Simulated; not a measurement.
# F6Br2, HSE06: a self-consistent calculation at fixed positions

Program: an electronic-structure code (development build), plane waves with its own PAW datasets. The cell is strained, with displaced atoms. It was generated, and needn't be a real material.

## Input

Lengths are in Å, energies in eV and positions fractional. Keys for the starting density, mixing and convergence are left out.

```yaml
crystal:
  lattice:
    - [2.647663, 3.64658, -0.000921]
    - [2.657971, -3.65408, -0.003529]
    - [0.005546, -0.002365, -6.62267]
  atoms:
    - { symbol: F, position: [0.084785, 0.883887, 0.020902] }
    - { symbol: F, position: [0.884953, 0.115954, 0.530212] }
    - { symbol: F, position: [0.660499, 0.441275, 0.733128] }
    - { symbol: F, position: [0.432273, 0.590235, 0.27957] }
    - { symbol: F, position: [0.247186, 0.753283, 0.704095] }
    - { symbol: F, position: [0.752603, 0.218616, 0.241023] }
    - { symbol: Br, position: [0.314485, 0.61939, 0.958958] }
    - { symbol: Br, position: [0.680564, 0.346403, 0.447666] }
kpoints:
  mp_grid: { grid: [3, 3, 2], shift: [0, 0, 0] }
magnetization:
  spin_polarized: false
scf:
  occupations: { method: methfessel_paxton, width: 0.0735 }
hamiltonian:
  pseudopotentials: { kind: paw }
  xc: hse06
basis:
  ecutwfc: 420
```

## Result

The hybrid ran on the mesh above. Its free energy and density were then corrected to a 4×4×3 mesh, by adding the change that a PBE run showed between the two meshes.

- Free energy: -10406.0132 eV per cell, -1300.7516 eV per atom (its zero depends on the PAW datasets)
- Valence electrons: 56
- k-points at the start of the run: 10
- Spin: not polarised

Electrons near each atom are the smooth valence density's integral over a sphere (radii in Å: F 0.96, Br 1.40). The spheres may overlap, only waves up to 11 Å⁻¹ are summed, and the values aren't ionic charges.

| Atom | Electrons |
|---|---|
| F 1 | 6.63 |
| F 2 | 6.81 |
| F 3 | 6.72 |
| F 4 | 6.68 |
| F 5 | 6.65 |
| F 6 | 6.95 |
| Br 7 | 6.12 |
| Br 8 | 8.19 |

Long-wave Fourier components of the smooth valence density, as its integral over the cell times exp(-iG·r), in electrons:

| h k l | d, Å | Re | Im |
|---|---|---|---|
| 0 0 1 | 6.623 | -3.42 | -0.12 |
| 0 1 0 | 4.298 | -5.80 | 0.67 |
| 1 0 0 | 4.286 | -2.17 | 3.69 |
| 1 -1 0 | 3.650 | -7.55 | 0.62 |
| 0 1 1 | 3.608 | -5.24 | 8.79 |
| 0 1 -1 | 3.602 | 7.33 | 11.5 |
| 1 0 1 | 3.600 | 6.70 | -8.10 |
| 1 0 -1 | 3.597 | -2.59 | -13.0 |
| 0 0 2 | 3.311 | -5.64 | -3.04 |
| 1 -1 -1 | 3.198 | -6.32 | -4.05 |
| 1 -1 1 | 3.196 | 10.3 | -7.54 |
| 1 1 0 | 2.653 | 32.1 | -1.53 |
| 0 1 2 | 2.625 | 13.1 | -4.52 |
| 1 0 2 | 2.622 | 12.9 | -7.03 |

This state isn't known to be the ground state.
